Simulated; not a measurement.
# Ca12S11, PBEsol: a self-consistent calculation at fixed positions

Program: an electronic-structure code (development build), plane waves with its own PAW datasets. The cell is a crystal's, with a point defect. It was generated, and needn't be a real material.

## Input

Lengths are in Å, energies in eV and positions fractional. Keys for the starting density, mixing and convergence are left out.

```yaml
crystal:
  lattice:
    - [0.0, 5.68324834, 5.68324834]
    - [5.68324834, 0.0, 5.68324834]
    - [8.52487252, 8.52487252, 0.0]
  atoms:
    - { symbol: Ca, position: [0.0, 0.0, 0.0] }
    - { symbol: Ca, position: [0.0, 0.0, 0.333333333] }
    - { symbol: Ca, position: [0.0, 0.0, 0.666666667], spin: 0.1667 }
    - { symbol: Ca, position: [0.0, 0.5, 0.0], spin: 0.1667 }
    - { symbol: Ca, position: [0.0, 0.5, 0.333333333] }
    - { symbol: Ca, position: [0.0, 0.5, 0.666666667], spin: 0.1667 }
    - { symbol: Ca, position: [0.5, 0.0, 0.0], spin: 0.1667 }
    - { symbol: Ca, position: [0.5, 0.0, 0.333333333] }
    - { symbol: Ca, position: [0.5, 0.0, 0.666666667], spin: 0.1667 }
    - { symbol: Ca, position: [0.5, 0.5, 0.0], spin: 0.1667 }
    - { symbol: Ca, position: [0.5, 0.5, 0.333333333] }
    - { symbol: Ca, position: [0.5, 0.5, 0.666666667] }
    - { symbol: S, position: [0.25, 0.25, 0.166666667] }
    - { symbol: S, position: [0.25, 0.25, 0.5] }
    - { symbol: S, position: [0.25, 0.25, 0.833333333] }
    - { symbol: S, position: [0.25, 0.75, 0.166666667] }
    - { symbol: S, position: [0.25, 0.75, 0.5] }
    - { symbol: S, position: [0.25, 0.75, 0.833333333] }
    - { symbol: S, position: [0.75, 0.25, 0.166666667] }
    - { symbol: S, position: [0.75, 0.25, 0.5] }
    - { symbol: S, position: [0.75, 0.25, 0.833333333] }
    - { symbol: S, position: [0.75, 0.75, 0.166666667] }
    - { symbol: S, position: [0.75, 0.75, 0.5] }
kpoints:
  mp_grid: { grid: [3, 3, 2], shift: [0.0, 0.0, 0.0] }
magnetization:
  spin_polarized: true
scf:
  occupations: { method: gaussian, width: 0.0401 }
hamiltonian:
  pseudopotentials: { kind: paw }
  xc: pbesol
basis:
  ecutwfc: 420
total_charge: 1
```

## Result

- Free energy: -31314.4353 eV per cell, -1361.4972 eV per atom (its zero depends on the PAW datasets)
- Energy extrapolated to zero smearing: -31314.4353 eV per cell
- Valence electrons: 185
- k-points at the start of the run: 8
- Spin: collinear
- Total spin moment of the cell: about 1.0 μB

Electrons near each atom are the smooth valence density's integral over a sphere (radii in Å: Ca 1.40, S 1.32). The spheres may overlap, only waves up to 11 Å⁻¹ are summed, and the values aren't ionic charges. The spin moments are the program's own, from other spheres that don't overlap.

| Atom | Electrons | Spin moment, μB |
|---|---|---|
| Ca 1 | 8.46 | 0.00 |
| Ca 2 | 8.46 | 0.00 |
| Ca 3 | 8.43 | 0.03 |
| Ca 4 | 8.43 | 0.03 |
| Ca 5 | 8.46 | 0.00 |
| Ca 6 | 8.43 | 0.03 |
| Ca 7 | 8.43 | 0.03 |
| Ca 8 | 8.46 | 0.00 |
| Ca 9 | 8.43 | 0.03 |
| Ca 10 | 8.43 | 0.03 |
| Ca 11 | 8.46 | 0.00 |
| Ca 12 | 8.46 | 0.00 |
| S 13 | 5.35 | 0.00 |
| S 14 | 5.35 | 0.00 |
| S 15 | 5.35 | 0.01 |
| S 16 | 5.35 | 0.00 |
| S 17 | 5.35 | 0.00 |
| S 18 | 5.35 | 0.01 |
| S 19 | 5.35 | 0.00 |
| S 20 | 5.35 | 0.00 |
| S 21 | 5.35 | 0.01 |
| S 22 | 5.35 | 0.00 |
| S 23 | 5.35 | 0.00 |

Long-wave Fourier components of the smooth valence density, as its integral over the cell times exp(-iG·r), in electrons:

| h k l | d, Å | Re | Im |
|---|---|---|---|
| 0 0 1 | 9.844 | -2.89 | -5.00 |
| 1 1 1 | 6.960 | 2.69 | 4.66 |
| 0 1 1 | 6.562 | 4.58 | -2.65 |
| 1 0 1 | 6.562 | 4.58 | -2.65 |
| 0 1 0 | 6.562 | 0.00 | -5.31 |
| 1 0 0 | 6.562 | 0.00 | -5.31 |
| 1 1 2 | 5.683 | -2.51 | 4.35 |
| 1 1 0 | 5.683 | 5.05 | 0.00 |
| 0 0 2 | 4.922 | 2.37 | -4.11 |
| 0 1 2 | 4.775 | 3.99 | 2.30 |
| 1 0 2 | 4.775 | 3.99 | 2.30 |
| 0 1 -1 | 4.775 | -3.93 | -2.27 |
| 1 0 -1 | 4.775 | -3.93 | -2.27 |
| 1 1 3 | 4.019 | -3.92 | 0.00 |

This state isn't known to be the ground state.
